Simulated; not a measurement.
# Ir2Sn2Pr2, PBE: a self-consistent calculation at fixed positions

Program: an electronic-structure code (development build), plane waves with its own PAW datasets. The cell is a known structure type with other elements put in, then strained and with its atoms displaced. It was generated, and needn't be a real material.

## Input

Lengths are in Å, energies in eV and positions fractional. Keys for the starting density, mixing and convergence are left out.

```yaml
crystal:
  lattice:
    - [4.678935, 0.12257, 0.066086]
    - [0.12257, 4.62657, -0.061178]
    - [0.109834, -0.101677, 7.723667]
  atoms:
    - { symbol: Ir, position: [0.975783, 0.994712, 0.997593] }
    - { symbol: Ir, position: [0.511547, 0.470814, 0.996449] }
    - { symbol: Sn, position: [0.010948, 0.512279, 0.681659] }
    - { symbol: Sn, position: [0.489314, 0.975632, 0.348437] }
    - { symbol: Pr, position: [0.019003, 0.485385, 0.19938] }
    - { symbol: Pr, position: [0.500172, 0.980322, 0.799236] }
kpoints:
  mp_grid: { grid: [4, 4, 3], shift: [0.5, 0.0, 0.0] }
magnetization:
  spin_polarized: false
scf:
  occupations: { method: fermi_dirac, width: 0.1142 }
  lower_state_search: "off"
hamiltonian:
  pseudopotentials: { kind: paw }
  xc: pbe
basis:
  ecutwfc: 420
```

## Result

- Free energy: -49788.5861 eV per cell, -8298.0977 eV per atom (its zero depends on the PAW datasets)
- Energy extrapolated to zero smearing: -49788.1431 eV per cell
- Valence electrons: 88
- k-points at the start of the run: 24
- Spin: not polarised

Electrons near each atom are the smooth valence density's integral over a sphere (radii in Å: Ir 1.40, Sn 1.40, Pr 1.40). The spheres may overlap, only waves up to 11 Å⁻¹ are summed, and the values aren't ionic charges.

| Atom | Electrons |
|---|---|
| Ir 1 | 15.91 |
| Ir 2 | 15.91 |
| Sn 3 | 12.08 |
| Sn 4 | 12.06 |
| Pr 5 | 10.58 |
| Pr 6 | 10.63 |

Long-wave Fourier components of the smooth valence density, as its integral over the cell times exp(-iG·r), in electrons:

| h k l | d, Å | Re | Im |
|---|---|---|---|
| 0 0 1 | 7.719 | 25.6 | 1.82 |
| 1 0 0 | 4.673 | -0.22 | 0.50 |
| 0 1 0 | 4.620 | 0.12 | 0.75 |
| 1 0 1 | 4.050 | 0.70 | 5.50 |
| 0 1 -1 | 4.013 | -0.43 | -0.53 |
| 1 0 -1 | 3.946 | 2.41 | 0.73 |
| 0 1 1 | 3.917 | -2.41 | -5.54 |
| 0 0 2 | 3.860 | 2.71 | 2.63 |
| 1 1 0 | 3.377 | -8.49 | 2.03 |
| 1 -1 0 | 3.201 | -8.14 | 1.28 |
| 1 1 1 | 3.095 | 22.9 | 2.95 |
| 1 1 -1 | 3.092 | 26.5 | 3.89 |
| 1 0 2 | 3.020 | -3.04 | -17.4 |
| 0 1 -2 | 3.003 | 4.12 | -22.7 |

This state isn't known to be the ground state.
